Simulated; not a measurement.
# LuN6RuBa2, PBE: a self-consistent calculation at fixed positions

Program: an electronic-structure code (development build), plane waves with its own PAW datasets. The cell is a known structure type with other elements put in, at an estimated volume. It was generated, and needn't be a real material.

## Input

Lengths are in Å, energies in eV and positions fractional. Keys for the starting density, mixing and convergence are left out.

```yaml
crystal:
  lattice:
    - [0.0, 4.181469, 4.181469]
    - [4.181469, 0.0, 4.181469]
    - [4.181469, 4.181469, 0.0]
  atoms:
    - { symbol: Lu, position: [0.0, 0.0, 0.0] }
    - { symbol: "N", position: [0.7369, 0.2631, 0.2631] }
    - { symbol: "N", position: [0.2631, 0.7369, 0.2631] }
    - { symbol: "N", position: [0.2631, 0.7369, 0.7369] }
    - { symbol: "N", position: [0.7369, 0.2631, 0.7369] }
    - { symbol: "N", position: [0.2631, 0.2631, 0.7369] }
    - { symbol: "N", position: [0.7369, 0.7369, 0.2631] }
    - { symbol: Ru, position: [0.5, 0.5, 0.5] }
    - { symbol: Ba, position: [0.25, 0.25, 0.25] }
    - { symbol: Ba, position: [0.75, 0.75, 0.75] }
kpoints:
  mp_grid: { grid: [4, 4, 4], shift: [0.0, 0.0, 0.0] }
magnetization:
  spin_polarized: false
scf:
  occupations: { method: fermi_dirac }
  lower_state_search: "off"
hamiltonian:
  pseudopotentials: { kind: paw }
  xc: pbe
basis:
  ecutwfc: 420
```

## Result

- Free energy: -34813.4378 eV per cell, -3481.3438 eV per atom (its zero depends on the PAW datasets)
- Energy extrapolated to zero smearing: -34813.2896 eV per cell
- Valence electrons: 91
- k-points at the start of the run: 8
- Spin: not polarised

Electrons near each atom are the smooth valence density's integral over a sphere (radii in Å: Lu 1.40, N 1.02, Ru 1.40, Ba 1.40). The spheres may overlap, only waves up to 11 Å⁻¹ are summed, and the values aren't ionic charges.

| Atom | Electrons |
|---|---|
| Lu 1 | 23.46 |
| N 2 | 4.71 |
| N 3 | 4.71 |
| N 4 | 4.71 |
| N 5 | 4.71 |
| N 6 | 4.71 |
| N 7 | 4.71 |
| Ru 8 | 15.95 |
| Ba 9 | 7.40 |
| Ba 10 | 7.40 |

Long-wave Fourier components of the smooth valence density, as its integral over the cell times exp(-iG·r), in electrons:

| h k l | d, Å | Re | Im |
|---|---|---|---|
| 0 0 1 | 4.828 | 6.29 | 0.00 |
| 0 1 0 | 4.828 | 6.29 | 0.00 |
| 1 0 0 | 4.828 | 6.29 | 0.00 |
| 1 1 1 | 4.828 | 6.29 | 0.00 |
| 0 1 1 | 4.181 | 29.4 | 0.00 |
| 1 0 1 | 4.181 | 29.4 | 0.00 |
| 1 1 0 | 4.181 | 29.4 | 0.00 |
| 0 1 -1 | 2.957 | 26.5 | 0.00 |
| 1 0 -1 | 2.957 | 26.5 | 0.00 |
| 1 1 2 | 2.957 | 26.5 | 0.00 |
| 1 -1 0 | 2.957 | 26.5 | 0.00 |
| 1 2 1 | 2.957 | 26.5 | 0.00 |
| 2 1 1 | 2.957 | 26.5 | 0.00 |
| 0 1 2 | 2.522 | 7.93 | 0.00 |

This state isn't known to be the ground state.
